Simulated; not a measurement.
# Bi2O2Hf2Pr2Mn4Si4, PBE: a self-consistent calculation at fixed positions

Program: an electronic-structure code (development build), plane waves with its own PAW datasets. The cell is a stack of two films. It was generated, and needn't be a real material.

## Input

Lengths are in Å, energies in eV and positions fractional. Keys for the starting density, mixing and convergence are left out.

```yaml
crystal:
  lattice:
    - [3.900449, -0.009423, -0.148328]
    - [-0.009423, 3.866372, 0.091997]
    - [-0.763231, 0.47338, 19.83947]
  atoms:
    - { symbol: Bi, position: [0.381918, 0.594264, 0.240313] }
    - { symbol: Bi, position: [0.890602, 0.070662, 0.140533] }
    - { symbol: O, position: [0.368152, 0.156256, 0.185184] }
    - { symbol: O, position: [0.919822, 0.617536, 0.187102] }
    - { symbol: Hf, position: [0.431725, 0.603714, 0.06203] }
    - { symbol: Hf, position: [0.88544, 0.089829, 0.314935] }
    - { symbol: Pr, position: [0.358244, 0.565222, 0.427097] }
    - { symbol: Pr, position: [0.87547, 0.107445, 0.724421] }
    - { symbol: Mn, position: [0.386527, 0.09846, 0.581422] }
    - { symbol: Mn, position: [0.858503, 0.662207, 0.878615] }
    - { symbol: Mn, position: [0.834616, 0.568979, 0.579133] }
    - { symbol: Mn, position: [0.366587, 0.076535, 0.882204] }
    - { symbol: Si, position: [0.795371, 0.072753, 0.507805] }
    - { symbol: Si, position: [0.307567, 0.622857, 0.803155] }
    - { symbol: Si, position: [0.355299, 0.58846, 0.658441] }
    - { symbol: Si, position: [0.817279, 0.089669, 0.959768] }
kpoints:
  mp_grid: { grid: [5, 5, 1], shift: [0.5, 0.0, 0.5] }
magnetization:
  spin_polarized: false
scf:
  occupations: { method: fermi_dirac }
  lower_state_search: "off"
hamiltonian:
  pseudopotentials: { kind: paw }
  xc: pbe
basis:
  ecutwfc: 420
```

## Result

- Free energy: -89368.3212 eV per cell, -5585.5201 eV per atom (its zero depends on the PAW datasets)
- Energy extrapolated to zero smearing: -89367.6235 eV per cell
- Valence electrons: 196
- k-points at the start of the run: 13
- Spin: not polarised

Electrons near each atom are the smooth valence density's integral over a sphere (radii in Å: Bi 1.40, O 0.95, Hf 1.40, Pr 1.40, Mn 1.40, Si 1.40). The spheres may overlap, only waves up to 11 Å⁻¹ are summed, and the values aren't ionic charges.

| Atom | Electrons |
|---|---|
| Bi 1 | 13.24 |
| Bi 2 | 13.35 |
| O 3 | 5.81 |
| O 4 | 5.88 |
| Hf 5 | 23.71 |
| Hf 6 | 23.85 |
| Pr 7 | 10.40 |
| Pr 8 | 10.45 |
| Mn 9 | 14.67 |
| Mn 10 | 14.56 |
| Mn 11 | 14.65 |
| Mn 12 | 14.61 |
| Si 13 | 3.60 |
| Si 14 | 3.48 |
| Si 15 | 3.51 |
| Si 16 | 3.31 |

Long-wave Fourier components of the smooth valence density, as its integral over the cell times exp(-iG·r), in electrons:

| h k l | d, Å | Re | Im |
|---|---|---|---|
| 0 0 1 | 19.779 | 9.76 | -20.7 |
| 0 0 2 | 9.890 | -8.24 | -12.7 |
| 0 0 3 | 6.593 | -9.19 | 27.4 |
| 0 0 4 | 4.945 | -30.1 | -30.5 |
| 0 0 5 | 3.956 | -16.8 | -5.47 |
| 1 0 0 | 3.892 | -5.14 | 5.91 |
| 1 0 -1 | 3.875 | -10.8 | -5.30 |
| 0 1 0 | 3.863 | 3.42 | 3.36 |
| 0 1 1 | 3.826 | -8.37 | 17.2 |
| 1 0 1 | 3.765 | -12.7 | -9.56 |
| 0 1 -1 | 3.758 | -4.79 | 13.5 |
| 1 0 -2 | 3.719 | -21.2 | -24.6 |
| 0 1 2 | 3.658 | -17.9 | 28.7 |
| 0 1 -2 | 3.542 | -22.6 | -1.41 |

This state isn't known to be the ground state.
